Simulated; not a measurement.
# Ho4In2Ge4, a composed functional: a self-consistent calculation at fixed positions

Program: an electronic-structure code (development build), plane waves with its own PAW datasets. The cell is disordered. It was generated, and needn't be a real material.

## Input

Lengths are in Å, energies in eV and positions fractional. Keys for the starting density, mixing and convergence are left out.

```yaml
crystal:
  lattice:
    - [6.095979, -0.826878, 1.378783]
    - [-0.991681, 6.071797, -0.669053]
    - [0.72526, -0.95993, 6.411893]
  atoms:
    - { symbol: Ho, position: [0.267293, 0.05628, 0.05294] }
    - { symbol: Ho, position: [0.314011, 0.522482, 0.895024] }
    - { symbol: Ho, position: [0.703585, 0.373169, 0.224562] }
    - { symbol: Ho, position: [0.558488, 0.874209, 0.497568] }
    - { symbol: In, position: [0.760084, 0.388781, 0.660546] }
    - { symbol: In, position: [0.019621, 0.778948, 0.396596] }
    - { symbol: Ge, position: [0.817968, 0.078239, 0.809321] }
    - { symbol: Ge, position: [0.742706, 0.754986, 0.033489] }
    - { symbol: Ge, position: [0.279798, 0.165116, 0.513058] }
    - { symbol: Ge, position: [0.085739, 0.730018, 0.730914] }
kpoints:
  mp_grid: { grid: [3, 3, 3], shift: [0.5, 0.0, 0.0] }
magnetization:
  spin_polarized: false
scf:
  occupations: { method: fermi_dirac }
  lower_state_search: "off"
hamiltonian:
  pseudopotentials: { kind: paw }
  xc:
    exchange: { pbe: { weight: 1.0, kappa: 1.006, mu: 0.2325 } }
    correlation: lyp
basis:
  ecutwfc: 420
```

## Result

- Free energy: -73745.8745 eV per cell, -7374.5874 eV per atom (its zero depends on the PAW datasets)
- Energy extrapolated to zero smearing: -73744.6313 eV per cell
- Valence electrons: 166
- k-points at the start of the run: 14
- Spin: not polarised

Electrons near each atom are the smooth valence density's integral over a sphere (radii in Å: Ho 1.40, In 1.40, Ge 1.40). The spheres may overlap, only waves up to 11 Å⁻¹ are summed, and the values aren't ionic charges.

| Atom | Electrons |
|---|---|
| Ho 1 | 19.13 |
| Ho 2 | 19.09 |
| Ho 3 | 19.14 |
| Ho 4 | 19.15 |
| In 5 | 11.78 |
| In 6 | 11.86 |
| Ge 7 | 13.09 |
| Ge 8 | 13.15 |
| Ge 9 | 13.09 |
| Ge 10 | 13.40 |

Long-wave Fourier components of the smooth valence density, as its integral over the cell times exp(-iG·r), in electrons:

| h k l | d, Å | Re | Im |
|---|---|---|---|
| 0 0 1 | 6.028 | 4.43 | 12.1 |
| 0 1 0 | 5.790 | 8.89 | 8.14 |
| 1 0 0 | 5.755 | -6.82 | 3.87 |
| 1 0 1 | 4.914 | 12.7 | 1.78 |
| 1 -1 0 | 4.676 | -0.43 | -21.2 |
| 1 -1 1 | 4.638 | -11.5 | -0.97 |
| 0 1 -1 | 4.619 | -4.25 | -0.87 |
| 0 1 1 | 3.840 | -16.8 | -5.80 |
| 1 0 -1 | 3.675 | -7.66 | -17.1 |
| 1 1 0 | 3.668 | 0.56 | -0.02 |
| 1 1 1 | 3.227 | -10.2 | 13.9 |
| 1 -1 -1 | 3.162 | 41.6 | 9.53 |
| 1 -1 2 | 3.127 | -2.88 | 16.5 |
| 2 -1 1 | 3.065 | 3.36 | 15.7 |

This state isn't known to be the ground state.
